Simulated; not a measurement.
# Cl6Sc2Cs2, r2SCAN: a self-consistent calculation at fixed positions

Program: an electronic-structure code (development build), plane waves with its own PAW datasets. The cell is strained, with displaced atoms. It was generated, and needn't be a real material.

## Input

Lengths are in Å, energies in eV and positions fractional. Keys for the starting density, mixing and convergence are left out.

```yaml
crystal:
  lattice:
    - [7.363099, 0.003301, 0.006712]
    - [-3.678691, 6.379312, 0.01388]
    - [0.00552, 0.016369, 6.06751]
  atoms:
    - { symbol: Cl, position: [0.209165, 0.893485, 0.205084] }
    - { symbol: Cl, position: [0.243702, 0.128568, 0.74599] }
    - { symbol: Cl, position: [0.116838, 0.383847, 0.265107] }
    - { symbol: Cl, position: [0.861135, 0.201336, 0.768514] }
    - { symbol: Cl, position: [0.661932, 0.848891, 0.194649] }
    - { symbol: Cl, position: [0.852723, 0.661099, 0.761179] }
    - { symbol: Sc, position: [0.007117, 0.984222, 0.002918] }
    - { symbol: Sc, position: [0.989761, 0.983606, 0.453661] }
    - { symbol: Cs, position: [0.3571, 0.697782, 0.7076] }
    - { symbol: Cs, position: [0.585934, 0.296691, 0.294003] }
kpoints:
  mp_grid: { grid: [3, 3, 3], shift: [0.0, 0.5, 0.5] }
magnetization:
  spin_polarized: false
scf:
  occupations: { method: fermi_dirac }
  lower_state_search: "off"
hamiltonian:
  pseudopotentials: { kind: paw }
  xc: r2scan
basis:
  ecutwfc: 500
```

## Result

- Free energy: -22174.2626 eV per cell, -2217.4263 eV per atom (its zero depends on the PAW datasets)
- Energy extrapolated to zero smearing: -22174.2258 eV per cell
- Valence electrons: 82
- k-points at the start of the run: 14
- Spin: not polarised

Electrons near each atom are the smooth valence density's integral over a sphere (radii in Å: Cl 1.28, Sc 1.40, Cs 1.40). The spheres may overlap, only waves up to 11 Å⁻¹ are summed, and the values aren't ionic charges.

| Atom | Electrons |
|---|---|
| Cl 1 | 6.39 |
| Cl 2 | 6.46 |
| Cl 3 | 6.20 |
| Cl 4 | 6.23 |
| Cl 5 | 6.28 |
| Cl 6 | 6.26 |
| Sc 7 | 10.07 |
| Sc 8 | 9.65 |
| Cs 9 | 6.68 |
| Cs 10 | 6.70 |

Long-wave Fourier components of the smooth valence density, as its integral over the cell times exp(-iG·r), in electrons:

| h k l | d, Å | Re | Im |
|---|---|---|---|
| 0 1 0 | 6.381 | 21.1 | 1.33 |
| 1 0 0 | 6.380 | 19.5 | -2.91 |
| 1 -1 0 | 6.375 | 16.0 | -0.88 |
| 0 0 1 | 6.067 | 1.01 | -2.22 |
| 0 1 1 | 4.409 | 2.28 | -0.55 |
| 1 0 1 | 4.406 | 1.61 | 3.57 |
| 1 -1 -1 | 4.398 | 1.38 | -0.12 |
| 1 -1 1 | 4.393 | 1.11 | -1.02 |
| 1 0 -1 | 4.387 | 2.59 | -1.87 |
| 0 1 -1 | 4.385 | 4.99 | 5.70 |
| 1 1 0 | 3.685 | 13.1 | -3.90 |
| 1 -2 0 | 3.682 | 16.4 | -6.51 |
| 2 -1 0 | 3.682 | 12.6 | 0.80 |
| 0 2 0 | 3.190 | 3.03 | 4.28 |

This state isn't known to be the ground state.
